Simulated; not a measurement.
# Ni2Te4, PBE: a self-consistent calculation at fixed positions

Program: an electronic-structure code (development build), plane waves with its own PAW datasets. The cell is a known structure type with other elements put in, then strained and with its atoms displaced. It was generated, and needn't be a real material.

## Input

Lengths are in Å, energies in eV and positions fractional. Keys for the starting density, mixing and convergence are left out.

```yaml
crystal:
  lattice:
    - [6.198442, 0.080246, -0.180557]
    - [0.080246, 6.175431, 0.0067]
    - [-0.119719, 0.004442, 4.124314]
  atoms:
    - { symbol: Ni, position: [0.958581, 0.98905, 0.965144] }
    - { symbol: Ni, position: [0.499128, 0.513016, 0.470865] }
    - { symbol: Te, position: [0.335138, 0.32323, 0.958102] }
    - { symbol: Te, position: [0.186434, 0.794638, 0.488799] }
    - { symbol: Te, position: [0.687427, 0.713766, 0.990707] }
    - { symbol: Te, position: [0.806413, 0.229652, 0.534972] }
kpoints:
  mp_grid: { grid: [3, 3, 5], shift: [0.0, 0.0, 0.5] }
magnetization:
  spin_polarized: false
scf:
  occupations: { method: gaussian, width: 0.0439 }
  lower_state_search: "off"
hamiltonian:
  pseudopotentials: { kind: paw }
  xc: pbe
basis:
  ecutwfc: 420
```

## Result

- Free energy: -39598.9239 eV per cell, -6599.8207 eV per atom (its zero depends on the PAW datasets)
- Energy extrapolated to zero smearing: -39598.9202 eV per cell
- Valence electrons: 100
- k-points at the start of the run: 23
- Spin: not polarised

Electrons near each atom are the smooth valence density's integral over a sphere (radii in Å: Ni 1.38, Te 1.40). The spheres may overlap, only waves up to 11 Å⁻¹ are summed, and the values aren't ionic charges.

| Atom | Electrons |
|---|---|
| Ni 1 | 17.59 |
| Ni 2 | 17.72 |
| Te 3 | 14.00 |
| Te 4 | 13.98 |
| Te 5 | 14.04 |
| Te 6 | 14.03 |

Long-wave Fourier components of the smooth valence density, as its integral over the cell times exp(-iG·r), in electrons:

| h k l | d, Å | Re | Im |
|---|---|---|---|
| 1 0 0 | 6.189 | -2.72 | 5.29 |
| 0 1 0 | 6.174 | -3.63 | 3.17 |
| 1 1 0 | 4.429 | 37.7 | 5.72 |
| 1 -1 0 | 4.315 | 34.4 | 3.40 |
| 0 0 1 | 4.119 | -0.23 | 5.98 |
| 1 0 -1 | 3.525 | 13.0 | 0.17 |
| 0 1 1 | 3.432 | 22.0 | 5.53 |
| 0 1 -1 | 3.421 | 12.4 | -3.49 |
| 1 0 1 | 3.341 | 9.31 | 9.18 |
| 2 0 0 | 3.095 | 0.48 | 8.06 |
| 0 2 0 | 3.087 | -4.41 | 5.75 |
| 1 1 -1 | 3.077 | -29.7 | 8.67 |
| 1 -1 -1 | 3.045 | 35.2 | 1.76 |
| 1 1 1 | 2.959 | -33.3 | 8.25 |

This state isn't known to be the ground state.
